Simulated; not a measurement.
# SO4Os, RPBE with spin-orbit coupling: a self-consistent calculation at fixed positions

Program: an electronic-structure code (development build), plane waves with its own PAW datasets. The cell is a known structure type with other elements put in, at an estimated volume. It was generated, and needn't be a real material.

## Input

Lengths are in Å, energies in eV and positions fractional. Keys for the starting density, mixing and convergence are left out.

```yaml
crystal:
  lattice:
    - [0.0, 3.5558, 3.5558]
    - [3.5558, 0.0, 3.5558]
    - [3.5558, 3.5558, 0.0]
  atoms:
    - { symbol: S, position: [0.0, 0.0, 0.0] }
    - { symbol: O, position: [0.88, 0.88, 0.88] }
    - { symbol: O, position: [0.88, 0.88, 0.36] }
    - { symbol: O, position: [0.36, 0.88, 0.88] }
    - { symbol: O, position: [0.88, 0.36, 0.88] }
    - { symbol: Os, position: [0.75, 0.75, 0.75] }
kpoints:
  mp_grid: { grid: [5, 5, 5], shift: [0.0, 0.0, 0.0] }
magnetization:
  noncollinear: true
  spin_orbit: true
scf:
  occupations: { method: fermi_dirac }
hamiltonian:
  pseudopotentials: { kind: paw_fr }
  xc: rpbe
basis:
  ecutwfc: 420
```

## Result

- Free energy: -14586.3941 eV per cell, -2431.0657 eV per atom (its zero depends on the PAW datasets)
- Energy extrapolated to zero smearing: -14586.3498 eV per cell
- Valence electrons: 46
- k-points at the start of the run: 10
- Spin: spinor wavefunctions, with every site's spin moment under 0.01 μB

Electrons near each atom are the smooth valence density's integral over a sphere (radii in Å: S 1.32, O 0.95, Os 1.40). The spheres may overlap, only waves up to 11 Å⁻¹ are summed, and the values aren't ionic charges.

| Atom | Electrons |
|---|---|
| S 1 | 10.37 |
| O 2 | 6.43 |
| O 3 | 6.43 |
| O 4 | 6.43 |
| O 5 | 6.43 |
| Os 6 | 19.13 |

Long-wave Fourier components of the smooth valence density, as its integral over the cell times exp(-iG·r), in electrons:

| h k l | d, Å | Re | Im |
|---|---|---|---|
| 0 1 0 | 4.106 | 11.5 | 18.1 |
| 1 0 0 | 4.106 | 11.5 | 18.1 |
| 0 0 1 | 4.106 | 11.5 | 18.1 |
| 1 1 1 | 4.106 | 11.5 | -18.1 |
| 0 1 1 | 3.556 | -6.16 | 0.00 |
| 1 0 1 | 3.556 | -6.16 | 0.00 |
| 1 1 0 | 3.556 | -6.16 | 0.00 |
| 1 -1 0 | 2.514 | 9.20 | 0.00 |
| 0 1 -1 | 2.514 | 9.20 | 0.00 |
| 1 0 -1 | 2.514 | 9.20 | 0.00 |
| 1 2 1 | 2.514 | 9.20 | 0.00 |
| 2 1 1 | 2.514 | 9.20 | 0.00 |
| 1 1 2 | 2.514 | 9.20 | 0.00 |
| 0 2 1 | 2.144 | -3.52 | -1.14 |

This state isn't known to be the ground state.
